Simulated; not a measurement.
# S4Nb2Na2, r2SCAN: a self-consistent calculation at fixed positions

Program: an electronic-structure code (development build), plane waves with its own PAW datasets. The cell is a slab in vacuum. It was generated, and needn't be a real material.

## Input

Lengths are in Å, energies in eV and positions fractional. Keys for the starting density, mixing and convergence are left out.

```yaml
crystal:
  lattice:
    - [14.588715, 0.0, 0.0]
    - [0.374671, 3.272611, 0.0]
    - [0.0, 0.0, 19.26390563]
  atoms:
    - { symbol: S, position: [0.162073, 0.621693, 0.51208549] }
    - { symbol: S, position: [0.649122, 0.867881, 0.47278571] }
    - { symbol: S, position: [0.371111, 0.491844, 0.48673134] }
    - { symbol: S, position: [0.846594, 0.795527, 0.45385244] }
    - { symbol: Nb, position: [0.244888, 0.95219, 0.4412397] }
    - { symbol: Nb, position: [0.768701, 0.295189, 0.5175684] }
    - { symbol: Na, position: [0.009867, 0.187512, 0.49064424] }
    - { symbol: Na, position: [0.536836, 0.483568, 0.5587603] }
kpoints:
  mp_grid: { grid: [2, 6, 1], shift: [0.0, 0.5, 0.0] }
magnetization:
  spin_polarized: false
scf:
  occupations: { method: fermi_dirac }
  lower_state_search: "off"
hamiltonian:
  pseudopotentials: { kind: paw }
  xc: r2scan
efield:
  axis: 3
  dipole_correction: true
  amplitude: 0.299
basis:
  ecutwfc: 500
```

## Result

- Free energy: -15730.1831 eV per cell, -1966.2729 eV per atom (its zero depends on the PAW datasets)
- Energy extrapolated to zero smearing: -15730.1078 eV per cell
- Valence electrons: 68
- k-points at the start of the run: 6
- Spin: not polarised

Electrons near each atom are the smooth valence density's integral over a sphere (radii in Å: S 1.32, Nb 1.40, Na 1.40). The spheres may overlap, only waves up to 11 Å⁻¹ are summed, and the values aren't ionic charges.

| Atom | Electrons |
|---|---|
| S 1 | 5.49 |
| S 2 | 5.31 |
| S 3 | 5.26 |
| S 4 | 5.51 |
| Nb 5 | 11.28 |
| Nb 6 | 11.37 |
| Na 7 | 8.24 |
| Na 8 | 8.22 |

Long-wave Fourier components of the smooth valence density, as its integral over the cell times exp(-iG·r), in electrons:

| h k l | d, Å | Re | Im |
|---|---|---|---|
| 0 0 1 | 19.264 | -64.9 | -3.43 |
| 1 0 0 | 14.494 | 1.00 | 1.70 |
| 1 0 1 | 11.582 | -5.67 | -5.25 |
| 1 0 -1 | 11.582 | 2.92 | 1.14 |
| 0 0 2 | 9.632 | 56.5 | 5.93 |
| 1 0 2 | 8.022 | 10.1 | 8.77 |
| 1 0 -2 | 8.022 | -5.18 | -2.87 |
| 2 0 0 | 7.247 | -13.0 | -2.30 |
| 2 0 1 | 6.783 | 14.2 | 7.60 |
| 2 0 -1 | 6.783 | 10.1 | -3.26 |
| 0 0 3 | 6.421 | -44.7 | -7.01 |
| 1 0 3 | 5.871 | -13.5 | -11.5 |
| 1 0 -3 | 5.871 | 5.38 | 3.44 |
| 2 0 2 | 5.791 | -13.6 | -11.4 |

This state isn't known to be the ground state.
